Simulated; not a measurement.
# Ba3NiNb2O9, PBE: a self-consistent calculation at fixed positions

Program: an electronic-structure code (development build), plane waves with its own PAW datasets. The cell is a known structure type with other elements put in, at an estimated volume. It was generated, and needn't be a real material.

## Input

Lengths are in Å, energies in eV and positions fractional. Keys for the starting density, mixing and convergence are left out.

```yaml
crystal:
  lattice:
    - [5.748311, 0.0, 0.0]
    - [-2.874156, 4.978186, 0.0]
    - [0.0, 0.0, 7.054328]
  atoms:
    - { symbol: Ba, position: [0.33333, 0.66667, 0.66814] }
    - { symbol: Ba, position: [0.66667, 0.33333, 0.33186] }
    - { symbol: Ba, position: [0.0, 0.0, 0.0] }
    - { symbol: Ni, position: [0.0, 0.0, 0.5] }
    - { symbol: Nb, position: [0.33333, 0.66667, 0.17921] }
    - { symbol: Nb, position: [0.66667, 0.33333, 0.82079] }
    - { symbol: O, position: [0.5, 0.0, 0.0] }
    - { symbol: O, position: [0.0, 0.5, 0.0] }
    - { symbol: O, position: [0.5, 0.5, 0.0] }
    - { symbol: O, position: [0.17061, 0.34122, 0.3257] }
    - { symbol: O, position: [0.65878, 0.82939, 0.3257] }
    - { symbol: O, position: [0.17061, 0.82939, 0.3257] }
    - { symbol: O, position: [0.34122, 0.17061, 0.6743] }
    - { symbol: O, position: [0.82939, 0.65878, 0.6743] }
    - { symbol: O, position: [0.82939, 0.17061, 0.6743] }
kpoints:
  mp_grid: { grid: [4, 4, 3], shift: [0.0, 0.0, 0.0] }
magnetization:
  spin_polarized: false
scf:
  occupations: { method: fermi_dirac }
  lower_state_search: "off"
hamiltonian:
  pseudopotentials: { kind: paw }
  xc: pbe
basis:
  ecutwfc: 420
```

## Result

- Free energy: -37916.2436 eV per cell, -2527.7496 eV per atom (its zero depends on the PAW datasets)
- Energy extrapolated to zero smearing: -37916.1253 eV per cell
- Valence electrons: 128
- k-points at the start of the run: 9
- Spin: not polarised

Electrons near each atom are the smooth valence density's integral over a sphere (radii in Å: Ba 1.40, Ni 1.38, Nb 1.40, O 0.95). The spheres may overlap, only waves up to 11 Å⁻¹ are summed, and the values aren't ionic charges.

| Atom | Electrons |
|---|---|
| Ba 1 | 7.42 |
| Ba 2 | 7.42 |
| Ba 3 | 7.43 |
| Ni 4 | 17.56 |
| Nb 5 | 12.12 |
| Nb 6 | 12.12 |
| O 7 | 5.73 |
| O 8 | 5.73 |
| O 9 | 5.73 |
| O 10 | 5.71 |
| O 11 | 5.71 |
| O 12 | 5.71 |
| O 13 | 5.71 |
| O 14 | 5.71 |
| O 15 | 5.71 |

Long-wave Fourier components of the smooth valence density, as its integral over the cell times exp(-iG·r), in electrons:

| h k l | d, Å | Re | Im |
|---|---|---|---|
| 0 0 1 | 7.054 | -5.67 | 0.00 |
| 0 1 0 | 4.978 | 5.24 | 0.00 |
| 1 0 0 | 4.978 | 5.24 | 0.00 |
| 1 -1 0 | 4.978 | 5.24 | 0.00 |
| 0 1 1 | 4.067 | -4.08 | 0.00 |
| 0 1 -1 | 4.067 | -32.0 | 0.00 |
| 1 0 1 | 4.067 | -32.0 | 0.00 |
| 1 0 -1 | 4.067 | -4.08 | 0.00 |
| 1 -1 1 | 4.067 | -4.08 | 0.00 |
| 1 -1 -1 | 4.067 | -32.0 | 0.00 |
| 0 0 2 | 3.527 | 2.10 | 0.00 |
| 0 1 2 | 2.878 | 22.2 | 0.00 |
| 0 1 -2 | 2.878 | 8.90 | 0.00 |
| 1 0 2 | 2.878 | 8.90 | 0.00 |

This state isn't known to be the ground state.
